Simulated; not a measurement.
# Cs2MoCl6, a composed functional: a self-consistent calculation at fixed positions

Program: an electronic-structure code (development build), plane waves with its own PAW datasets. The cell is strained, with displaced atoms. It was generated, and needn't be a real material.

## Input

Lengths are in Å, energies in eV and positions fractional. Keys for the starting density, mixing and convergence are left out.

```yaml
crystal:
  lattice:
    - [-0.069286, 5.264117, 5.205715]
    - [5.211643, 0.042095, 5.094334]
    - [5.217445, 5.158538, 0.036293]
  atoms:
    - { symbol: Cs, position: [0.303779, 0.246918, 0.237022] }
    - { symbol: Cs, position: [0.736836, 0.742048, 0.748275] }
    - { symbol: Mo, position: [0.005114, 0.976381, 0.028709] }
    - { symbol: Cl, position: [0.229178, 0.768656, 0.251451] }
    - { symbol: Cl, position: [0.185571, 0.803797, 0.765617] }
    - { symbol: Cl, position: [0.764883, 0.19247, 0.796742] }
    - { symbol: Cl, position: [0.769719, 0.237357, 0.244603] }
    - { symbol: Cl, position: [0.230817, 0.211282, 0.784883] }
    - { symbol: Cl, position: [0.767127, 0.776206, 0.236907] }
kpoints:
  mp_grid: { grid: [3, 3, 3], shift: [0.5, 0.5, 0.5] }
magnetization:
  spin_polarized: false
scf:
  occupations: { method: fermi_dirac, width: 0.0153 }
  lower_state_search: "off"
hamiltonian:
  pseudopotentials: { kind: paw }
  xc: { exchange: r2scan, correlation: pbesol }
basis:
  ecutwfc: 500
```

## Result

- Free energy: -22900.6718 eV per cell, -2544.5191 eV per atom (its zero depends on the PAW datasets)
- Energy extrapolated to zero smearing: -22900.6616 eV per cell
- Valence electrons: 74
- k-points at the start of the run: 14
- Spin: not polarised

Electrons near each atom are the smooth valence density's integral over a sphere (radii in Å: Cs 1.40, Mo 1.40, Cl 1.28). The spheres may overlap, only waves up to 11 Å⁻¹ are summed, and the values aren't ionic charges.

| Atom | Electrons |
|---|---|
| Cs 1 | 6.69 |
| Cs 2 | 6.69 |
| Mo 3 | 12.62 |
| Cl 4 | 6.29 |
| Cl 5 | 6.30 |
| Cl 6 | 6.28 |
| Cl 7 | 6.24 |
| Cl 8 | 6.28 |
| Cl 9 | 6.33 |

Long-wave Fourier components of the smooth valence density, as the integral over the cell of the density times exp(-iG·r), in electrons:

| h k l | d, Å | Re | Im |
|---|---|---|---|
| 1 0 0 | 6.103 | 14.7 | 0.52 |
| 1 1 1 | 5.997 | 16.3 | -0.91 |
| 0 0 1 | 5.939 | 16.1 | -2.39 |
| 0 1 0 | 5.929 | 18.8 | 1.66 |
| 0 1 1 | 5.248 | 10.8 | -0.22 |
| 1 0 1 | 5.188 | 10.4 | 0.56 |
| 1 1 0 | 5.130 | 11.1 | 3.55 |
| 1 -1 0 | 3.712 | 9.87 | -4.54 |
| 2 1 1 | 3.701 | 7.75 | -1.13 |
| 1 0 -1 | 3.695 | 8.82 | -0.67 |
| 1 1 2 | 3.668 | 8.18 | -1.10 |
| 1 2 1 | 3.643 | 8.78 | 2.79 |
| 0 1 -1 | 3.597 | 9.15 | -1.13 |
| 1 -1 -1 | 3.187 | 7.74 | -1.42 |

This state isn't known to be the ground state.
